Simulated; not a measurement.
# P2Cd6, RPBE: a self-consistent calculation at fixed positions

Program: an electronic-structure code (development build), plane waves with its own PAW datasets. The cell is a known structure type with other elements put in, then strained and with its atoms displaced. It was generated, and needn't be a real material.

## Input

Lengths are in Å, energies in eV and positions fractional. Keys for the starting density, mixing and convergence are left out.

```yaml
crystal:
  lattice:
    - [3.019342, 5.343029, -0.0119]
    - [-3.135936, 5.410345, 0.015431]
    - [0.013409, -3.582559, 5.803102]
  atoms:
    - { symbol: P, position: [0.183156, 0.191791, 0.566913] }
    - { symbol: P, position: [0.834196, 0.821448, 0.457425] }
    - { symbol: Cd, position: [0.447703, 0.123745, 0.275411] }
    - { symbol: Cd, position: [0.736029, 0.339394, 0.201432] }
    - { symbol: Cd, position: [0.074541, 0.729535, 0.282235] }
    - { symbol: Cd, position: [0.571203, 0.875937, 0.737024] }
    - { symbol: Cd, position: [0.27872, 0.593731, 0.811363] }
    - { symbol: Cd, position: [0.919569, 0.253408, 0.761981] }
kpoints:
  mp_grid: { grid: [4, 4, 3], shift: [0.0, 0.0, 0.0] }
magnetization:
  spin_polarized: false
scf:
  occupations: { method: tetrahedron }
  lower_state_search: "off"
hamiltonian:
  pseudopotentials: { kind: paw }
  xc: rpbe
basis:
  ecutwfc: 420
```

## Result

- Free energy: -51090.0391 eV per cell, -6386.2549 eV per atom (its zero depends on the PAW datasets)
- Valence electrons: 130
- k-points at the start of the run: 26
- Spin: not polarised

Electrons near each atom are the smooth valence density's integral over a sphere (radii in Å: P 1.39, Cd 1.40). The spheres may overlap, only waves up to 11 Å⁻¹ are summed, and the values aren't ionic charges.

| Atom | Electrons |
|---|---|
| P 1 | 4.73 |
| P 2 | 5.17 |
| Cd 3 | 18.74 |
| Cd 4 | 18.61 |
| Cd 5 | 19.04 |
| Cd 6 | 18.72 |
| Cd 7 | 18.66 |
| Cd 8 | 18.79 |

Long-wave Fourier components of the smooth valence density, as its integral over the cell times exp(-iG·r), in electrons:

| h k l | d, Å | Re | Im |
|---|---|---|---|
| 0 0 1 | 5.804 | -1.75 | 0.57 |
| 0 1 0 | 5.162 | 1.30 | -5.27 |
| 1 1 -1 | 5.136 | -10.3 | -0.85 |
| 1 0 0 | 5.053 | -2.72 | 2.52 |
| 1 1 0 | 4.575 | 4.70 | 7.46 |
| 0 1 -1 | 4.568 | -2.40 | -2.04 |
| 1 0 -1 | 4.537 | -7.67 | 1.87 |
| 0 1 1 | 3.400 | -20.2 | -6.07 |
| 1 1 -2 | 3.382 | 14.2 | -3.87 |
| 1 0 1 | 3.350 | 2.32 | 0.47 |
| 1 2 -1 | 3.127 | -31.7 | -3.75 |
| 1 -1 0 | 3.077 | -37.7 | 5.41 |
| 2 1 -1 | 3.068 | -35.0 | -7.09 |
| 1 1 1 | 2.923 | 31.7 | -4.27 |

This state isn't known to be the ground state.
